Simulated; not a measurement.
# Cu2Na2Te2Ge, a composed functional: a self-consistent calculation at fixed positions

Program: an electronic-structure code (development build), plane waves with its own PAW datasets. The cell is a crystal's, with a point defect. It was generated, and needn't be a real material.

## Input

Lengths are in Å, energies in eV and positions fractional. Keys for the starting density, mixing and convergence are left out.

```yaml
crystal:
  lattice:
    - [4.634018, -0.007142, 0.03678]
    - [-0.007142, 4.633996, -0.081095]
    - [0.059704, -0.131641, 7.55177]
  atoms:
    - { symbol: Cu, position: [0.74876, 0.231993, 0.475006] }
    - { symbol: Cu, position: [0.253638, 0.768616, 0.521728] }
    - { symbol: Na, position: [0.321323, 0.297675, 0.186517] }
    - { symbol: Na, position: [0.790211, 0.755866, 0.876975] }
    - { symbol: Te, position: [0.264057, 0.204945, 0.731078] }
    - { symbol: Te, position: [0.734515, 0.718025, 0.272676] }
    - { symbol: Ge, position: [0.70035, 0.232335, 0.933686] }
kpoints:
  mp_grid: { grid: [4, 4, 3], shift: [0.5, 0.0, 0.5] }
magnetization:
  spin_polarized: false
scf:
  occupations: { method: methfessel_paxton, width: 0.0368 }
  lower_state_search: "off"
hamiltonian:
  pseudopotentials: { kind: paw }
  xc: { exchange: r2scan, correlation: pbe }
basis:
  ecutwfc: 500
```

## Result

- Free energy: -34527.8269 eV per cell, -4932.5467 eV per atom (its zero depends on the PAW datasets)
- Energy extrapolated to zero smearing: -34527.8270 eV per cell
- Valence electrons: 102
- k-points at the start of the run: 24
- Spin: not polarised

Electrons near each atom are the smooth valence density's integral over a sphere (radii in Å: Cu 1.40, Na 1.40, Te 1.40, Ge 1.40). The spheres may overlap, only waves up to 11 Å⁻¹ are summed, and the values aren't ionic charges.

| Atom | Electrons |
|---|---|
| Cu 1 | 18.18 |
| Cu 2 | 18.22 |
| Na 3 | 8.35 |
| Na 4 | 8.60 |
| Te 5 | 14.18 |
| Te 6 | 14.11 |
| Ge 7 | 13.03 |

Long-wave Fourier components of the smooth valence density, as its integral over the cell times exp(-iG·r), in electrons:

| h k l | d, Å | Re | Im |
|---|---|---|---|
| 0 0 1 | 7.548 | -18.4 | 3.08 |
| 1 0 0 | 4.634 | -7.92 | 11.9 |
| 0 1 0 | 4.632 | 4.19 | -11.0 |
| 0 1 -1 | 4.011 | -13.7 | -16.1 |
| 1 0 1 | 3.977 | 9.87 | 15.0 |
| 1 0 -1 | 3.921 | -14.4 | 9.09 |
| 0 1 1 | 3.888 | 6.96 | 0.18 |
| 0 0 2 | 3.774 | 11.3 | 11.3 |
| 1 -1 0 | 3.280 | -7.19 | -9.10 |
| 1 1 0 | 3.272 | 8.19 | 5.59 |
| 1 -1 1 | 3.049 | 28.8 | -8.46 |
| 1 1 -1 | 3.017 | -25.6 | 4.61 |
| 1 1 1 | 2.987 | -23.7 | 10.7 |
| 0 1 -2 | 2.977 | 4.89 | -3.12 |

This state isn't known to be the ground state.
